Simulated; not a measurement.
# In4Sm4Ag8, r2SCAN: a self-consistent calculation at fixed positions

Program: an electronic-structure code (development build), plane waves with its own PAW datasets. The cell is a slab in vacuum. It was generated, and needn't be a real material.

## Input

Lengths are in Å, energies in eV and positions fractional. Keys for the starting density, mixing and convergence are left out.

```yaml
crystal:
  lattice:
    - [4.96515, 0.0, 0.0]
    - [-2.406246, -4.412506, 0.0]
    - [0.0, 0.0, 26.021666]
  atoms:
    - { symbol: In, position: [0.213371, 0.770335, 0.098111] }
    - { symbol: In, position: [0.536965, 0.430322, 0.270519] }
    - { symbol: In, position: [0.870514, 0.135167, 0.42088] }
    - { symbol: In, position: [0.240635, 0.820211, 0.581501] }
    - { symbol: Sm, position: [0.521175, 0.446084, 0.019803] }
    - { symbol: Sm, position: [0.908919, 0.135458, 0.180955] }
    - { symbol: Sm, position: [0.157038, 0.782797, 0.348441] }
    - { symbol: Sm, position: [0.548134, 0.500093, 0.505815] }
    - { symbol: Ag, position: [0.569797, 0.47062, 0.136104] }
    - { symbol: Ag, position: [0.897285, 0.153327, 0.305776] }
    - { symbol: Ag, position: [0.20028, 0.845406, 0.466791] }
    - { symbol: Ag, position: [0.571318, 0.526933, 0.628356] }
    - { symbol: Ag, position: [0.870787, 0.143136, 0.056031] }
    - { symbol: Ag, position: [0.185193, 0.778561, 0.215942] }
    - { symbol: Ag, position: [0.492917, 0.474488, 0.379287] }
    - { symbol: Ag, position: [0.873, 0.131999, 0.540597] }
kpoints:
  mp_grid: { grid: [4, 4, 1], shift: [0.5, 0.0, 0.0] }
magnetization:
  spin_polarized: false
scf:
  occupations: { method: fermi_dirac, width: 0.0868 }
  lower_state_search: standard
hamiltonian:
  pseudopotentials: { kind: paw }
  xc: r2scan
basis:
  ecutwfc: 500
```

## Result

- Free energy: -116293.2939 eV per cell, -7268.3309 eV per atom (its zero depends on the PAW datasets)
- Energy extrapolated to zero smearing: -116292.9783 eV per cell
- Valence electrons: 268
- k-points at the start of the run: 8
- Spin: not polarised

Electrons near each atom are the smooth valence density's integral over a sphere (radii in Å: In 1.40, Sm 1.40, Ag 1.40). The spheres may overlap, only waves up to 11 Å⁻¹ are summed, and the values aren't ionic charges.

| Atom | Electrons |
|---|---|
| In 1 | 11.43 |
| In 2 | 11.42 |
| In 3 | 11.44 |
| In 4 | 11.36 |
| Sm 5 | 13.66 |
| Sm 6 | 13.67 |
| Sm 7 | 13.73 |
| Sm 8 | 13.70 |
| Ag 9 | 18.08 |
| Ag 10 | 18.12 |
| Ag 11 | 18.11 |
| Ag 12 | 17.90 |
| Ag 13 | 18.10 |
| Ag 14 | 18.07 |
| Ag 15 | 18.14 |
| Ag 16 | 18.07 |

Long-wave Fourier components of the smooth valence density, as its integral over the cell times exp(-iG·r), in electrons:

| h k l | d, Å | Re | Im |
|---|---|---|---|
| 0 0 1 | 26.022 | -52.2 | -104 |
| 0 0 2 | 13.011 | 34.5 | -38.7 |
| 0 0 3 | 8.674 | -4.89 | -6.52 |
| 0 0 4 | 6.505 | -9.67 | -31.0 |
| 0 0 5 | 5.204 | 6.56 | -2.92 |
| 0 1 0 | 4.412 | -14.6 | -5.11 |
| 1 0 0 | 4.359 | -4.81 | 6.96 |
| 0 1 1 | 4.350 | -11.7 | -17.0 |
| 0 1 -1 | 4.350 | 1.98 | -10.6 |
| 0 0 6 | 4.337 | 11.1 | -10.9 |
| 1 0 1 | 4.299 | -4.26 | -7.34 |
| 1 0 -1 | 4.299 | 5.10 | 24.4 |
| 1 -1 0 | 4.295 | 20.4 | 0.67 |
| 1 -1 1 | 4.238 | -1.47 | 8.10 |

This state isn't known to be the ground state.
